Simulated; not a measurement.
# Au5Y, LDA with spin-orbit coupling: a self-consistent calculation at fixed positions

Program: an electronic-structure code (development build), plane waves with its own PAW datasets. The cell is a known structure type with other elements put in, then strained and with its atoms displaced. It was generated, and needn't be a real material.

## Input

Lengths are in Å, energies in eV and positions fractional. Keys for the starting density, mixing and convergence are left out.

```yaml
crystal:
  lattice:
    - [5.609646, 0.084231, 0.152405]
    - [-2.731876, 4.79239, -0.112259]
    - [0.125046, -0.03416, 4.655742]
  atoms:
    - { symbol: Au, position: [0.353763, 0.694249, 0.000485] }
    - { symbol: Au, position: [0.72205, 0.348242, 0.938831] }
    - { symbol: "Y", position: [0.997543, 0.010096, 0.964957] }
    - { symbol: Au, position: [0.485561, 0.002757, 0.501353] }
    - { symbol: Au, position: [0.510518, 0.473353, 0.501995] }
    - { symbol: Au, position: [0.011768, 0.471665, 0.513868] }
kpoints:
  mp_grid: { grid: [4, 4, 4], shift: [0.0, 0.5, 0.0] }
magnetization:
  noncollinear: true
  spin_orbit: true
scf:
  occupations: { method: fermi_dirac, width: 0.0524 }
hamiltonian:
  pseudopotentials: { kind: paw_fr }
  xc: lda
basis:
  ecutwfc: 420
```

## Result

- Free energy: -68252.1886 eV per cell, -11375.3648 eV per atom (its zero depends on the PAW datasets)
- Energy extrapolated to zero smearing: -68252.1754 eV per cell
- Valence electrons: 106
- k-points at the start of the run: 32
- Spin: spinor wavefunctions, with every site's spin moment under 0.01 μB

Electrons near each atom are the smooth valence density's integral over a sphere (radii in Å: Au 1.40, Y 1.40). The spheres may overlap, only waves up to 11 Å⁻¹ are summed, and the values aren't ionic charges.

| Atom | Electrons |
|---|---|
| Au 1 | 17.84 |
| Au 2 | 18.05 |
| Y 3 | 8.64 |
| Au 4 | 17.96 |
| Au 5 | 17.92 |
| Au 6 | 18.01 |

Long-wave Fourier components of the smooth valence density, as its integral over the cell times exp(-iG·r), in electrons:

| h k l | d, Å | Re | Im |
|---|---|---|---|
| 1 0 0 | 4.912 | -20.1 | 1.54 |
| 0 1 0 | 4.832 | -21.8 | -4.19 |
| 1 -1 0 | 4.783 | -27.0 | 1.27 |
| 0 0 1 | 4.650 | -9.00 | 9.02 |
| 1 0 1 | 3.446 | 4.05 | 4.28 |
| 1 -1 1 | 3.429 | 6.24 | 0.90 |
| 0 1 -1 | 3.378 | 2.52 | 9.29 |
| 0 1 1 | 3.324 | 10.9 | 3.96 |
| 1 0 -1 | 3.312 | 13.2 | 1.55 |
| 1 -1 -1 | 3.247 | -0.14 | 6.91 |
| 1 1 0 | 2.830 | 14.2 | -9.13 |
| 2 -1 0 | 2.801 | 14.4 | 2.23 |
| 1 -2 0 | 2.756 | 14.8 | -0.36 |
| 2 -1 1 | 2.459 | 30.8 | -10.1 |

This state isn't known to be the ground state.
